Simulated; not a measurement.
# Dy2H6, PBE: a self-consistent calculation at fixed positions

Program: an electronic-structure code (development build), plane waves with its own PAW datasets. The cell is a known structure type with other elements put in, then strained and with its atoms displaced. It was generated, and needn't be a real material.

## Input

Lengths are in Å, energies in eV and positions fractional. Keys for the starting density, mixing and convergence are left out.

```yaml
crystal:
  lattice:
    - [4.117516, -0.008259, -0.282138]
    - [-0.008259, 4.198789, 0.005652]
    - [-0.282138, 0.005652, 4.347257]
  atoms:
    - { symbol: Dy, position: [0.001945, 0.98891, 0.004424] }
    - { symbol: Dy, position: [0.499704, 0.501482, 0.491931] }
    - { symbol: H, position: [0.253065, 0.008241, 0.490968] }
    - { symbol: H, position: [0.49723, 0.761173, 0.997487] }
    - { symbol: H, position: [0.759116, 0.004547, 0.493716] }
    - { symbol: H, position: [0.490642, 0.25569, 0.002053] }
    - { symbol: H, position: [0.015383, 0.494112, 0.752586] }
    - { symbol: H, position: [0.006277, 0.496006, 0.251024] }
kpoints:
  mp_grid: { grid: [5, 4, 4], shift: [0.5, 0.5, 0.0] }
magnetization:
  spin_polarized: false
scf:
  occupations: { method: fermi_dirac }
  lower_state_search: "off"
hamiltonian:
  pseudopotentials: { kind: paw }
  xc: pbe
basis:
  ecutwfc: 420
```

## Result

- Free energy: -21301.8936 eV per cell, -2662.7367 eV per atom (its zero depends on the PAW datasets)
- Energy extrapolated to zero smearing: -21301.2250 eV per cell
- Valence electrons: 46
- k-points at the start of the run: 40
- Spin: not polarised

Electrons near each atom are the smooth valence density's integral over a sphere (radii in Å: Dy 1.40, H 0.66). The spheres may overlap, only waves up to 11 Å⁻¹ are summed, and the values aren't ionic charges.

| Atom | Electrons |
|---|---|
| Dy 1 | 17.86 |
| Dy 2 | 17.85 |
| H 3 | 0.64 |
| H 4 | 0.65 |
| H 5 | 0.63 |
| H 6 | 0.63 |
| H 7 | 0.64 |
| H 8 | 0.66 |

Long-wave Fourier components of the smooth valence density, as the integral over the cell of the density times exp(-iG·r), in electrons:

| h k l | d, Å | Re | Im |
|---|---|---|---|
| 0 0 1 | 4.318 | 0.03 | -1.32 |
| 0 1 0 | 4.199 | -0.02 | 1.09 |
| 1 0 0 | 4.091 | 0.04 | -0.41 |
| 1 0 -1 | 3.188 | 24.8 | -0.49 |
| 0 1 1 | 3.014 | 23.8 | 1.04 |
| 0 1 -1 | 3.007 | 23.8 | 0.61 |
| 1 -1 0 | 2.935 | 23.4 | -0.74 |
| 1 1 0 | 2.925 | 23.2 | 0.68 |
| 1 0 1 | 2.790 | 22.5 | 0.10 |
| 1 -1 -1 | 2.545 | 0.03 | -0.16 |
| 1 1 -1 | 2.534 | -0.06 | 1.58 |
| 1 -1 1 | 2.325 | -0.15 | -1.73 |
| 1 1 1 | 2.323 | -0.07 | -0.13 |
| 0 0 2 | 2.159 | 19.9 | 0.56 |

This state isn't known to be the ground state. Spin polarisation was switched off, and a magnetic state may lie much lower.
